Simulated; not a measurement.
# Pd2La2Ta4, PBE with spin-orbit coupling: a self-consistent calculation at fixed positions

Program: an electronic-structure code (development build), plane waves with its own PAW datasets. The cell is a known structure type with other elements put in, at an estimated volume. It was generated, and needn't be a real material.

## Input

Lengths are in Å, energies in eV and positions fractional. Keys for the starting density, mixing and convergence are left out.

```yaml
crystal:
  lattice:
    - [4.433608, 0.0, 0.0]
    - [2.216804, -5.206821, 0.0]
    - [0.0, 0.0, -7.942299]
  atoms:
    - { symbol: Pd, position: [0.77164, 0.45672, 0.75] }
    - { symbol: Pd, position: [0.22836, 0.54328, 0.25] }
    - { symbol: La, position: [0.05961, 0.88078, 0.75] }
    - { symbol: La, position: [0.94039, 0.11922, 0.25] }
    - { symbol: Ta, position: [0.35019, 0.29962, 0.9447] }
    - { symbol: Ta, position: [0.64981, 0.70038, 0.4447] }
    - { symbol: Ta, position: [0.64981, 0.70038, 0.0553] }
    - { symbol: Ta, position: [0.35019, 0.29962, 0.5553] }
kpoints:
  mp_grid: { grid: [5, 4, 3], shift: [0.5, 0.0, 0.0] }
magnetization:
  noncollinear: true
  spin_orbit: true
scf:
  occupations: { method: fermi_dirac }
hamiltonian:
  pseudopotentials: { kind: paw_fr }
  xc: pbe
basis:
  ecutwfc: 420
```

## Result

- Free energy: -66278.1266 eV per cell, -8284.7658 eV per atom (its zero depends on the PAW datasets)
- Energy extrapolated to zero smearing: -66277.9118 eV per cell
- Valence electrons: 110
- k-points at the start of the run: 22
- Spin: spinor wavefunctions, with every site's spin moment under 0.01 μB

Electrons near each atom are the smooth valence density's integral over a sphere (radii in Å: Pd 1.40, La 1.40, Ta 1.40). The spheres may overlap, only waves up to 11 Å⁻¹ are summed, and the values aren't ionic charges.

| Atom | Electrons |
|---|---|
| Pd 1 | 17.52 |
| Pd 2 | 17.52 |
| La 3 | 8.29 |
| La 4 | 8.29 |
| Ta 5 | 11.01 |
| Ta 6 | 11.01 |
| Ta 7 | 11.01 |
| Ta 8 | 11.01 |

Long-wave Fourier components of the smooth valence density, as its integral over the cell times exp(-iG·r), in electrons:

| h k l | d, Å | Re | Im |
|---|---|---|---|
| 0 1 0 | 5.207 | -31.0 | 0.00 |
| 0 1 1 | 4.354 | 10.7 | 0.00 |
| 0 1 -1 | 4.354 | -10.7 | 0.00 |
| 1 0 0 | 4.079 | -5.43 | 0.00 |
| 1 1 0 | 4.079 | -5.43 | 0.00 |
| 0 0 2 | 3.971 | -13.4 | 0.00 |
| 1 0 1 | 3.629 | -13.6 | 0.00 |
| 1 0 -1 | 3.629 | 13.6 | 0.00 |
| 1 1 1 | 3.629 | 13.6 | 0.00 |
| 1 1 -1 | 3.629 | -13.6 | 0.00 |
| 0 1 2 | 3.158 | 10.4 | 0.00 |
| 0 1 -2 | 3.158 | 10.4 | 0.00 |
| 1 0 2 | 2.845 | -20.7 | 0.00 |
| 1 0 -2 | 2.845 | -20.7 | 0.00 |

This state isn't known to be the ground state.
